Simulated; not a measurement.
# Sn2Er2Au2, PBE: a self-consistent calculation at fixed positions

Program: an electronic-structure code (development build), plane waves with its own PAW datasets. The cell matches entry 1510129 of the Crystallography Open Database, at 1.040 times its volume per atom.

## Input

Lengths are in Å, energies in eV and positions fractional. Keys for the starting density, mixing and convergence are left out.

```yaml
crystal:
  lattice:
    - [0.0, 6.69394186, 6.69394186]
    - [3.34697093, 0.0, 3.34697093]
    - [3.34697093, 3.34697093, 0.0]
  atoms:
    - { symbol: Sn, position: [0.0, 0.0, 0.0] }
    - { symbol: Sn, position: [0.5, 0.0, 0.0] }
    - { symbol: Er, position: [0.25, 0.5, 0.5] }
    - { symbol: Er, position: [0.75, 0.5, 0.5] }
    - { symbol: Au, position: [0.125, 0.25, 0.25] }
    - { symbol: Au, position: [0.625, 0.25, 0.25] }
kpoints:
  mp_grid: { grid: [3, 5, 5], shift: [0.0, 0.0, 0.0] }
magnetization:
  spin_polarized: true
scf:
  occupations: { method: fermi_dirac }
hamiltonian:
  pseudopotentials: { kind: paw }
  xc: pbe
basis:
  ecutwfc: 420
```

## Result

- Free energy: -62526.3310 eV per cell, -10421.0552 eV per atom (its zero depends on the PAW datasets)
- Energy extrapolated to zero smearing: -62526.1905 eV per cell
- Valence electrons: 110
- k-points at the start of the run: 38 (the crystal's symmetry wasn't imposed)
- Spin: collinear
- Total spin moment of the cell: about 5.3 μB

Electrons near each atom are the smooth valence density's integral over a sphere (radii in Å: Sn 1.40, Er 1.40, Au 1.40). The spheres may overlap, only waves up to 11 Å⁻¹ are summed, and the values aren't ionic charges. The spin moments are the program's own, from other spheres that don't overlap.

| Atom | Electrons | Spin moment, μB |
|---|---|---|
| Sn 1 | 12.30 | 0.01 |
| Sn 2 | 12.30 | 0.01 |
| Er 3 | 19.95 | 2.59 |
| Er 4 | 19.95 | 2.59 |
| Au 5 | 18.01 | 0.00 |
| Au 6 | 18.01 | 0.00 |

Long-wave Fourier components of the smooth valence density, as its integral over the cell times exp(-iG·r), in electrons:

| h k l | d, Å | Re | Im |
|---|---|---|---|
| 0 1 0 | 3.865 | -13.6 | -28.1 |
| 2 0 0 | 3.865 | -13.6 | -28.1 |
| 0 0 1 | 3.865 | -13.6 | -28.1 |
| 2 1 1 | 3.865 | -13.6 | 28.1 |
| 0 1 1 | 3.347 | 23.1 | 0.00 |
| 2 0 1 | 3.347 | 23.1 | 0.00 |
| 2 1 0 | 3.347 | 23.1 | 0.00 |
| 2 -1 0 | 2.367 | 55.0 | 0.00 |
| 0 1 -1 | 2.367 | 55.0 | 0.00 |
| 2 0 -1 | 2.367 | 55.0 | 0.00 |
| 2 2 1 | 2.367 | 55.0 | 0.00 |
| 4 1 1 | 2.367 | 55.0 | 0.00 |
| 2 1 2 | 2.367 | 55.0 | 0.00 |
| 0 1 2 | 2.018 | -10.1 | 14.0 |

This state isn't known to be the ground state. An open f shell has many self-consistent states, and a run often ends in a higher one.
